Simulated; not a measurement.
# F6I2Sn4, PBE: a self-consistent calculation at fixed positions

Program: an electronic-structure code (development build), plane waves with its own PAW datasets. The cell matches entry 2106885 of the Crystallography Open Database, at 0.975 times its volume per atom.

## Input

Lengths are in Å, energies in eV and positions fractional. Keys for the starting density, mixing and convergence are left out.

```yaml
crystal:
  lattice:
    - [0.0, 4.333895, 0.0]
    - [6.693691, -2.166948, 0.0]
    - [0.0, 0.0, -9.260714]
  atoms:
    - { symbol: F, position: [0.2085, 0.417, 0.462] }
    - { symbol: F, position: [0.7915, 0.583, 0.962] }
    - { symbol: F, position: [0.2085, 0.417, 0.038] }
    - { symbol: F, position: [0.7915, 0.583, 0.538] }
    - { symbol: I, position: [0.0167, 0.0334, 0.75] }
    - { symbol: I, position: [0.9833, 0.9666, 0.25] }
    - { symbol: F, position: [0.2887, 0.5774, 0.75] }
    - { symbol: F, position: [0.7113, 0.4226, 0.25] }
    - { symbol: Sn, position: [0.362, 0.724, 0.5641] }
    - { symbol: Sn, position: [0.638, 0.276, 0.0641] }
    - { symbol: Sn, position: [0.362, 0.724, 0.9359] }
    - { symbol: Sn, position: [0.638, 0.276, 0.4359] }
kpoints:
  mp_grid: { grid: [5, 3, 2], shift: [0.0, 0.0, 0.5] }
magnetization:
  spin_polarized: false
scf:
  occupations: { method: fermi_dirac }
  lower_state_search: "off"
hamiltonian:
  pseudopotentials: { kind: paw }
  xc: pbe
basis:
  ecutwfc: 420
```

## Result

- Free energy: -43977.0308 eV per cell, -3664.7526 eV per atom (its zero depends on the PAW datasets)
- Energy extrapolated to zero smearing: -43977.0308 eV per cell
- Valence electrons: 132
- k-points at the start of the run: 8
- Spin: not polarised

Electrons near each atom are the smooth valence density's integral over a sphere (radii in Å: F 0.96, I 1.40, Sn 1.40). The spheres may overlap, only waves up to 11 Å⁻¹ are summed, and the values aren't ionic charges.

| Atom | Electrons |
|---|---|
| F 1 | 6.70 |
| F 2 | 6.70 |
| F 3 | 6.70 |
| F 4 | 6.70 |
| I 5 | 15.08 |
| I 6 | 15.08 |
| F 7 | 6.79 |
| F 8 | 6.79 |
| Sn 9 | 12.15 |
| Sn 10 | 12.15 |
| Sn 11 | 12.15 |
| Sn 12 | 12.15 |

Long-wave Fourier components of the smooth valence density, as the integral over the cell of the density times exp(-iG·r), in electrons:

| h k l | d, Å | Re | Im |
|---|---|---|---|
| 0 1 0 | 6.694 | -13.1 | 0.00 |
| 0 1 1 | 5.425 | -20.6 | 0.00 |
| 0 1 -1 | 5.425 | 20.6 | 0.00 |
| 0 0 2 | 4.630 | 12.6 | 0.00 |
| 1 0 0 | 4.123 | 2.61 | 0.00 |
| 1 -1 0 | 4.123 | 2.61 | 0.00 |
| 0 1 2 | 3.808 | -35.7 | 0.00 |
| 0 1 -2 | 3.808 | -35.7 | 0.00 |
| 1 0 1 | 3.767 | 19.9 | 0.00 |
| 1 0 -1 | 3.767 | -19.9 | 0.00 |
| 1 -1 1 | 3.767 | -19.9 | 0.00 |
| 1 -1 -1 | 3.767 | 19.9 | 0.00 |
| 0 2 0 | 3.347 | 4.97 | 0.00 |
| 0 2 1 | 3.148 | 26.3 | 0.00 |

This state isn't known to be the ground state.
